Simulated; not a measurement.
# CmAs, a composed functional: a self-consistent calculation at fixed positions

Program: an electronic-structure code (development build), plane waves with its own PAW datasets. The cell is a known structure type with other elements put in, at an estimated volume. It was generated, and needn't be a real material.

## Input

Lengths are in Å, energies in eV and positions fractional. Keys for the starting density, mixing and convergence are left out.

```yaml
crystal:
  lattice:
    - [0.0, 3.159259, 3.159259]
    - [3.159259, 0.0, 3.159259]
    - [3.159259, 3.159259, 0.0]
  atoms:
    - { symbol: Cm, position: [0.0, 0.0, 0.0] }
    - { symbol: As, position: [0.5, 0.5, 0.5] }
kpoints:
  mp_grid: { grid: [3, 3, 3], shift: [0, 0, 0] }
magnetization:
  spin_polarized: false
scf:
  occupations: { method: methfessel_paxton, width: 0.126 }
hamiltonian:
  pseudopotentials: { kind: paw }
  xc:
    exchange: pbe
    correlation: pbe
    exx: { coeff: 0.282, omega: 0.204 }
basis:
  ecutwfc: 420
```

## Result

The hybrid ran on the mesh above. Its free energy and density were then corrected to a 5×5×5 mesh, by adding the change that a PBE run showed between the two meshes.

- Free energy: -21044.4840 eV per cell, -10522.2420 eV per atom (its zero depends on the PAW datasets)
- Valence electrons: 33
- Spin: not polarised

Electrons near each atom are the smooth valence density's integral over a sphere (radii in Å: Cm 1.40, As 1.40). The spheres may overlap, only waves up to 11 Å⁻¹ are summed, and the values aren't ionic charges.

| Atom | Electrons |
|---|---|
| Cm 1 | 15.37 |
| As 2 | 13.98 |

Long-wave Fourier components of the smooth valence density, as its integral over the cell times exp(-iG·r), in electrons:

| h k l | d, Å | Re | Im |
|---|---|---|---|
| 0 1 0 | 3.648 | 0.09 | 0.00 |
| 1 0 0 | 3.648 | 0.09 | 0.00 |
| 0 0 1 | 3.648 | 0.09 | 0.00 |
| 1 1 1 | 3.648 | 0.09 | 0.00 |
| 0 1 1 | 3.159 | 20.6 | 0.00 |
| 1 0 1 | 3.159 | 20.5 | 0.00 |
| 1 1 0 | 3.159 | 20.6 | 0.00 |
| 1 -1 0 | 2.234 | 14.6 | 0.00 |
| 0 1 -1 | 2.234 | 14.6 | 0.00 |
| 1 0 -1 | 2.234 | 14.6 | 0.00 |
| 1 2 1 | 2.234 | 14.6 | 0.00 |
| 2 1 1 | 2.234 | 14.6 | 0.00 |
| 1 1 2 | 2.234 | 14.6 | 0.00 |
| 0 1 2 | 1.905 | -1.60 | 0.00 |

A later search on this cell and these settings reached a lower state, so the state above isn't the ground state.
